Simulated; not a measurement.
# Ta2O5, PBE: a self-consistent calculation at fixed positions

Program: an electronic-structure code (development build), plane waves with its own PAW datasets. The cell is strained, with displaced atoms. It was generated, and needn't be a real material.

## Input

Lengths are in Å, energies in eV and positions fractional. Keys for the starting density, mixing and convergence are left out.

```yaml
crystal:
  lattice:
    - [2.65751248, 2.31518231, 0.03383156]
    - [2.6144196, -2.26726485, -0.02470905]
    - [1.83486284, -0.05250706, -5.61679364]
  atoms:
    - { symbol: Ta, position: [0.22970313, 0.20804599, 0.7419471] }
    - { symbol: Ta, position: [0.77264431, 0.77951053, 0.28321435] }
    - { symbol: O, position: [0.37267303, 0.05754097, 0.05968621] }
    - { symbol: O, position: [0.96044322, 0.64282169, 0.94730895] }
    - { symbol: O, position: [0.75522136, 0.42728625, 0.67254051] }
    - { symbol: O, position: [0.5934378, 0.2187993, 0.31508691] }
    - { symbol: O, position: [0.19151596, 0.83263054, 0.50825035] }
kpoints:
  mp_grid: { grid: [5, 5, 3], shift: [0.5, 0.5, 0.5] }
magnetization:
  spin_polarized: false
scf:
  occupations: { method: fermi_dirac, width: 0.0115 }
  lower_state_search: "off"
hamiltonian:
  pseudopotentials: { kind: paw }
  xc: pbe
basis:
  ecutwfc: 420
```

## Result

- Free energy: -22701.6043 eV per cell, -3243.0863 eV per atom (its zero depends on the PAW datasets)
- Energy extrapolated to zero smearing: -22701.6043 eV per cell
- Valence electrons: 56
- k-points at the start of the run: 38
- Spin: not polarised

Electrons near each atom are the smooth valence density's integral over a sphere (radii in Å: Ta 1.40, O 0.95). The spheres may overlap, only waves up to 11 Å⁻¹ are summed, and the values aren't ionic charges.

| Atom | Electrons |
|---|---|
| Ta 1 | 11.77 |
| Ta 2 | 12.41 |
| O 3 | 5.77 |
| O 4 | 5.73 |
| O 5 | 5.91 |
| O 6 | 6.15 |
| O 7 | 5.80 |

Long-wave Fourier components of the smooth valence density, as its integral over the cell times exp(-iG·r), in electrons:

| h k l | d, Å | Re | Im |
|---|---|---|---|
| 0 0 1 | 5.619 | -2.42 | 0.09 |
| 1 0 0 | 3.425 | 1.18 | 0.74 |
| 0 1 0 | 3.340 | 3.69 | -0.42 |
| 1 0 1 | 3.212 | 11.2 | 4.38 |
| 0 1 1 | 3.204 | 9.06 | -6.87 |
| 0 0 2 | 2.809 | -5.82 | 0.67 |
| 1 0 -1 | 2.702 | -7.69 | -7.53 |
| 0 1 -1 | 2.624 | -6.50 | 5.50 |
| 1 1 1 | 2.609 | -1.60 | 1.93 |
| 1 1 0 | 2.506 | -9.19 | -0.13 |
| 0 1 2 | 2.436 | -1.66 | 8.26 |
| 1 0 2 | 2.412 | -0.61 | -6.47 |
| 1 -1 0 | 2.290 | -0.53 | -15.6 |
| 1 1 2 | 2.247 | -3.29 | -1.45 |

This state isn't known to be the ground state.
